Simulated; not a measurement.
# Ho2S4Rb2, r2SCAN +U: a self-consistent calculation at fixed positions

Program: an electronic-structure code (development build), plane waves with its own PAW datasets. The cell is a known structure type with other elements put in, at an estimated volume. It was generated, and needn't be a real material.

## Input

Lengths are in Å, energies in eV and positions fractional. Keys for the starting density, mixing and convergence are left out.

```yaml
crystal:
  lattice:
    - [4.03159954, 6.98292862, 0.0]
    - [-2.01579977, 3.49146431, 0.0]
    - [0.0, -2.32764254, 7.5749682]
  atoms:
    - { symbol: Ho, position: [0.25, 0.5, 0.5] }
    - { symbol: Ho, position: [0.75, 0.5, 0.5] }
    - { symbol: S, position: [0.1156, 0.2312, 0.6936] }
    - { symbol: S, position: [0.6156, 0.2312, 0.6936] }
    - { symbol: S, position: [0.3844, 0.7688, 0.3064] }
    - { symbol: S, position: [0.8844, 0.7688, 0.3064] }
    - { symbol: Rb, position: [0.0, 0.0, 0.0] }
    - { symbol: Rb, position: [0.5, 0.0, 0.0] }
  symmetry: { detect: false, time_reversal: true }
kpoints:
  mp_grid: { grid: [3, 5, 3], shift: [0.0, 0.5, 0.5] }
magnetization:
  spin_polarized: true
scf:
  occupations: { method: fermi_dirac }
  lower_state_search: "off"
hamiltonian:
  pseudopotentials: { kind: paw }
  xc: r2scan
  hubbard: { projectors: atomic, sites: [{ species: Ho, l: f, u_eff: 7.13 }] }
basis:
  ecutwfc: 500
```

## Result

- Free energy: -32859.8168 eV per cell, -4107.4771 eV per atom (its zero depends on the PAW datasets)
- Energy extrapolated to zero smearing: -32859.8168 eV per cell
- Valence electrons: 84
- k-points at the start of the run: 23
- Spin: collinear
- Total spin moment of the cell: about 0.0 μB

Electrons near each atom are the smooth valence density's integral over a sphere (radii in Å: Ho 1.40, S 1.32, Rb 1.40). The spheres may overlap, only waves up to 11 Å⁻¹ are summed, and the values aren't ionic charges. The spin moments are the program's own, from other spheres that don't overlap.

| Atom | Electrons | Spin moment, μB |
|---|---|---|
| Ho 1 | 18.67 | -4.02 |
| Ho 2 | 18.67 | 4.02 |
| S 3 | 5.43 | 0.01 |
| S 4 | 5.43 | -0.01 |
| S 5 | 5.43 | 0.01 |
| S 6 | 5.43 | -0.01 |
| Rb 7 | 7.49 | 0.00 |
| Rb 8 | 7.49 | 0.00 |

Long-wave Fourier components of the smooth valence density, as its integral over the cell times exp(-iG·r), in electrons:

| h k l | d, Å | Re | Im |
|---|---|---|---|
| 0 0 1 | 7.575 | -30.3 | 0.00 |
| 0 0 2 | 3.788 | 29.8 | 0.00 |
| 0 1 0 | 3.451 | -17.6 | 0.00 |
| 2 0 0 | 3.451 | -17.6 | 0.00 |
| 2 1 -1 | 3.451 | -17.6 | 0.00 |
| 0 1 -1 | 3.337 | 25.6 | 0.00 |
| 2 0 -1 | 3.337 | 25.6 | 0.00 |
| 2 1 0 | 3.337 | 25.6 | 0.00 |
| 0 1 1 | 2.975 | 44.4 | 0.00 |
| 2 0 1 | 2.975 | 44.4 | 0.00 |
| 2 1 -2 | 2.975 | 44.4 | 0.00 |
| 0 1 -2 | 2.769 | -12.6 | 0.00 |
| 2 0 -2 | 2.769 | -12.6 | 0.00 |
| 2 1 1 | 2.769 | -12.6 | 0.00 |

This state isn't known to be the ground state. An open f shell has many self-consistent states, and a run often ends in a higher one.
